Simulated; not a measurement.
# Cu4Te6Ce2, PBE: a self-consistent calculation at fixed positions

Program: an electronic-structure code (development build), plane waves with its own PAW datasets. The cell is disordered. It was generated, and needn't be a real material.

## Input

Lengths are in Å, energies in eV and positions fractional. Keys for the starting density, mixing and convergence are left out.

```yaml
crystal:
  lattice:
    - [6.87396, -0.226184, -0.830819]
    - [-0.357676, 6.424602, -0.478663]
    - [0.486442, -0.127689, 7.889467]
  atoms:
    - { symbol: Cu, position: [0.988373, 0.52502, 0.684707] }
    - { symbol: Cu, position: [0.752504, 0.648519, 0.244553] }
    - { symbol: Te, position: [0.595878, 0.387984, 0.544377] }
    - { symbol: Te, position: [0.442778, 0.333955, 0.161677] }
    - { symbol: Te, position: [0.135357, 0.22189, 0.447194] }
    - { symbol: Te, position: [0.74773, 0.888436, 0.554857] }
    - { symbol: Cu, position: [0.36072, 0.523277, 0.851316] }
    - { symbol: Cu, position: [0.04155, 0.409467, 0.141702] }
    - { symbol: Te, position: [0.736728, 0.741899, 0.898749] }
    - { symbol: Te, position: [0.920698, 0.145723, 0.850003] }
    - { symbol: Ce, position: [0.326886, 0.838491, 0.214281] }
    - { symbol: Ce, position: [0.367246, 0.015152, 0.768528] }
kpoints:
  mp_grid: { grid: [3, 3, 3], shift: [0.0, 0.0, 0.5] }
magnetization:
  spin_polarized: false
scf:
  occupations: { method: fermi_dirac }
  lower_state_search: "off"
hamiltonian:
  pseudopotentials: { kind: paw }
  xc: pbe
basis:
  ecutwfc: 420
```

## Result

- Free energy: -81530.7349 eV per cell, -6794.2279 eV per atom (its zero depends on the PAW datasets)
- Energy extrapolated to zero smearing: -81530.3446 eV per cell
- Valence electrons: 196
- k-points at the start of the run: 14
- Spin: not polarised

Electrons near each atom are the smooth valence density's integral over a sphere (radii in Å: Cu 1.40, Te 1.40, Ce 1.40). The spheres may overlap, only waves up to 11 Å⁻¹ are summed, and the values aren't ionic charges.

| Atom | Electrons |
|---|---|
| Cu 1 | 18.16 |
| Cu 2 | 18.21 |
| Te 3 | 13.99 |
| Te 4 | 14.05 |
| Te 5 | 14.03 |
| Te 6 | 14.07 |
| Cu 7 | 18.19 |
| Cu 8 | 18.20 |
| Te 9 | 14.03 |
| Te 10 | 14.10 |
| Ce 11 | 9.22 |
| Ce 12 | 9.24 |

Long-wave Fourier components of the smooth valence density, as its integral over the cell times exp(-iG·r), in electrons:

| h k l | d, Å | Re | Im |
|---|---|---|---|
| 0 0 1 | 7.854 | 5.51 | 11.4 |
| 1 0 0 | 6.891 | 8.51 | 12.7 |
| 0 1 0 | 6.401 | -43.3 | -5.98 |
| 1 0 -1 | 5.358 | 1.58 | -16.5 |
| 0 1 -1 | 5.220 | -8.34 | -0.24 |
| 1 0 1 | 5.018 | -6.45 | -6.32 |
| 1 -1 0 | 4.901 | 28.7 | 15.1 |
| 0 1 1 | 4.738 | -16.0 | 14.1 |
| 1 1 0 | 4.504 | -37.8 | -7.27 |
| 1 -1 1 | 4.212 | -18.7 | 7.37 |
| 1 1 -1 | 4.112 | 20.8 | -13.1 |
| 1 -1 -1 | 4.106 | 15.8 | 24.9 |
| 0 0 2 | 3.927 | -25.1 | -9.30 |
| 1 1 1 | 3.730 | -11.4 | 17.0 |

This state isn't known to be the ground state.
